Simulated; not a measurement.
# Au3Ho, PBE: a self-consistent calculation at fixed positions

Program: an electronic-structure code (development build), plane waves with its own PAW datasets. The cell is a known structure type with other elements put in, at an estimated volume. It was generated, and needn't be a real material.

## Input

Lengths are in Å, energies in eV and positions fractional. Keys for the starting density, mixing and convergence are left out.

```yaml
crystal:
  lattice:
    - [4.288677, 0.0, 0.0]
    - [0.0, 4.288677, 0.0]
    - [0.0, 0.0, 4.288677]
  atoms:
    - { symbol: Au, position: [0.0, 0.5, 0.5] }
    - { symbol: Au, position: [0.5, 0.0, 0.5] }
    - { symbol: Au, position: [0.5, 0.5, 0.0] }
    - { symbol: Ho, position: [0.0, 0.0, 0.0] }
kpoints:
  mp_grid: { grid: [4, 4, 4], shift: [0.0, 0.0, 0.0] }
magnetization:
  spin_polarized: false
scf:
  occupations: { method: fermi_dirac }
  lower_state_search: "off"
hamiltonian:
  pseudopotentials: { kind: paw }
  xc: pbe
basis:
  ecutwfc: 420
```

## Result

- Free energy: -50767.0613 eV per cell, -12691.7653 eV per atom (its zero depends on the PAW datasets)
- Energy extrapolated to zero smearing: -50766.6768 eV per cell
- Valence electrons: 78
- k-points at the start of the run: 10
- Spin: not polarised

Electrons near each atom are the smooth valence density's integral over a sphere (radii in Å: Au 1.40, Ho 1.40). The spheres may overlap, only waves up to 11 Å⁻¹ are summed, and the values aren't ionic charges.

| Atom | Electrons |
|---|---|
| Au 1 | 17.84 |
| Au 2 | 17.84 |
| Au 3 | 17.84 |
| Ho 4 | 19.01 |

Long-wave Fourier components of the smooth valence density, as its integral over the cell times exp(-iG·r), in electrons:

| h k l | d, Å | Re | Im |
|---|---|---|---|
| 0 0 1 | 4.289 | 1.60 | 0.00 |
| 0 1 0 | 4.289 | 1.60 | 0.00 |
| 1 0 0 | 4.289 | 1.60 | 0.00 |
| 0 1 1 | 3.033 | 1.87 | 0.00 |
| 0 1 -1 | 3.033 | 1.87 | 0.00 |
| 1 0 1 | 3.033 | 1.87 | 0.00 |
| 1 0 -1 | 3.033 | 1.87 | 0.00 |
| 1 1 0 | 3.033 | 1.87 | 0.00 |
| 1 -1 0 | 3.033 | 1.87 | 0.00 |
| 1 1 1 | 2.476 | 40.4 | 0.00 |
| 1 1 -1 | 2.476 | 40.4 | 0.00 |
| 1 -1 1 | 2.476 | 40.4 | 0.00 |
| 1 -1 -1 | 2.476 | 40.4 | 0.00 |
| 0 0 2 | 2.144 | 33.8 | 0.00 |

This state isn't known to be the ground state.
